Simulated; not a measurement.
# TlHgN3O6, PBEsol: a self-consistent calculation at fixed positions

Program: an electronic-structure code (development build), plane waves with its own PAW datasets. The cell is strained, with displaced atoms. It was generated, and needn't be a real material.

## Input

Lengths are in Å, energies in eV and positions fractional. Keys for the starting density, mixing and convergence are left out.

```yaml
crystal:
  lattice:
    - [5.256793, -0.00111, -0.069681]
    - [-0.00111, 5.356184, -0.05575]
    - [-0.069681, -0.05575, 5.411922]
  atoms:
    - { symbol: Tl, position: [0.995841, 0.992767, 0.021603] }
    - { symbol: Hg, position: [0.487829, 0.501483, 0.511649] }
    - { symbol: "N", position: [0.001518, 0.488384, 0.513181] }
    - { symbol: "N", position: [0.491158, 0.978615, 0.50463] }
    - { symbol: "N", position: [0.496362, 0.517906, 0.003094] }
    - { symbol: O, position: [0.992604, 0.240559, 0.505673] }
    - { symbol: O, position: [0.00736, 0.7488, 0.519085] }
    - { symbol: O, position: [0.493663, 0.991613, 0.237916] }
    - { symbol: O, position: [0.504661, 0.009105, 0.761082] }
    - { symbol: O, position: [0.249229, 0.512575, 0.998776] }
    - { symbol: O, position: [0.768152, 0.487004, 0.003274] }
kpoints:
  mp_grid: { grid: [4, 4, 4], shift: [0.5, 0.0, 0.5] }
magnetization:
  spin_polarized: false
scf:
  occupations: { method: cold, width: 0.0187 }
  lower_state_search: "off"
hamiltonian:
  pseudopotentials: { kind: paw }
  xc: pbesol
basis:
  ecutwfc: 420
```

## Result

- Free energy: -29439.8734 eV per cell, -2676.3521 eV per atom (its zero depends on the PAW datasets)
- Energy extrapolated to zero smearing: -29439.8730 eV per cell
- Valence electrons: 84
- k-points at the start of the run: 32
- Spin: not polarised

Electrons near each atom are the smooth valence density's integral over a sphere (radii in Å: Tl 1.40, Hg 1.40, N 1.02, O 0.95). The spheres may overlap, only waves up to 11 Å⁻¹ are summed, and the values aren't ionic charges.

| Atom | Electrons |
|---|---|
| Tl 1 | 11.10 |
| Hg 2 | 18.52 |
| N 3 | 5.26 |
| N 4 | 5.00 |
| N 5 | 5.25 |
| O 6 | 5.65 |
| O 7 | 5.54 |
| O 8 | 5.49 |
| O 9 | 5.55 |
| O 10 | 5.70 |
| O 11 | 5.49 |

Long-wave Fourier components of the smooth valence density, as its integral over the cell times exp(-iG·r), in electrons:

| h k l | d, Å | Re | Im |
|---|---|---|---|
| 0 0 1 | 5.410 | -10.1 | 1.00 |
| 0 1 0 | 5.355 | -10.5 | 1.39 |
| 1 0 0 | 5.255 | -10.2 | -1.45 |
| 0 1 -1 | 3.846 | 10.2 | 2.71 |
| 1 0 -1 | 3.820 | 9.78 | 2.73 |
| 0 1 1 | 3.767 | 10.4 | -1.89 |
| 1 -1 0 | 3.752 | 8.10 | 2.18 |
| 1 1 0 | 3.749 | 10.7 | 0.20 |
| 1 0 1 | 3.721 | 9.44 | 0.35 |
| 1 1 -1 | 3.131 | 3.81 | 0.57 |
| 1 -1 -1 | 3.089 | 1.68 | -0.83 |
| 1 -1 1 | 3.077 | 2.27 | -1.75 |
| 1 1 1 | 3.035 | 1.19 | -0.24 |
| 0 0 2 | 2.705 | 33.2 | -5.42 |

This state isn't known to be the ground state.
